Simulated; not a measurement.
# Na2TeC2, LDA: a self-consistent calculation at fixed positions

Program: an electronic-structure code (development build), plane waves with its own PAW datasets. The cell is disordered. It was generated, and needn't be a real material.

## Input

Lengths are in Å, energies in eV and positions fractional. Keys for the starting density, mixing and convergence are left out.

```yaml
crystal:
  lattice:
    - [5.247269, -0.490668, -0.220803]
    - [-0.418675, 5.428495, 0.124409]
    - [1.28203, -0.210947, 3.897042]
  atoms:
    - { symbol: Na, position: [0.84846, 0.038146, 0.946932] }
    - { symbol: Na, position: [0.206581, 0.520605, 0.220798] }
    - { symbol: Te, position: [0.609037, 0.378691, 0.566547] }
    - { symbol: C, position: [0.454765, 0.810663, 0.677902] }
    - { symbol: C, position: [0.270223, 0.004516, 0.402339] }
kpoints:
  mp_grid: { grid: [4, 4, 5], shift: [0.0, 0.0, 0.0] }
magnetization:
  spin_polarized: false
scf:
  occupations: { method: tetrahedron }
  lower_state_search: "off"
hamiltonian:
  pseudopotentials: { kind: paw }
  xc: lda
basis:
  ecutwfc: 420
```

## Result

- Free energy: -10238.4569 eV per cell, -2047.6914 eV per atom (its zero depends on the PAW datasets)
- Valence electrons: 42
- k-points at the start of the run: 42
- Spin: not polarised

Electrons near each atom are the smooth valence density's integral over a sphere (radii in Å: Na 1.40, Te 1.40, C 1.06). The spheres may overlap, only waves up to 11 Å⁻¹ are summed, and the values aren't ionic charges.

| Atom | Electrons |
|---|---|
| Na 1 | 8.24 |
| Na 2 | 8.30 |
| Te 3 | 14.02 |
| C 4 | 3.11 |
| C 5 | 3.09 |

Long-wave Fourier components of the smooth valence density, as its integral over the cell times exp(-iG·r), in electrons:

| h k l | d, Å | Re | Im |
|---|---|---|---|
| 0 1 0 | 5.367 | -5.04 | -6.93 |
| 1 0 0 | 5.004 | -7.01 | 2.80 |
| 1 -1 0 | 3.997 | -0.80 | 1.50 |
| 0 0 1 | 3.949 | -5.77 | 0.76 |
| 1 0 1 | 3.612 | 0.87 | -5.61 |
| 1 1 0 | 3.396 | 14.1 | 7.16 |
| 0 1 -1 | 3.191 | 7.10 | -1.39 |
| 1 -1 1 | 3.183 | 6.50 | 19.8 |
| 0 1 1 | 3.170 | 11.3 | 9.33 |
| 1 1 1 | 2.839 | 1.93 | 13.2 |
| 1 0 -1 | 2.758 | 21.4 | 5.38 |
| 0 2 0 | 2.683 | 12.7 | 5.25 |
| 1 -2 0 | 2.542 | 9.62 | 7.08 |
| 1 -1 -1 | 2.542 | -3.32 | 11.7 |

This state isn't known to be the ground state.
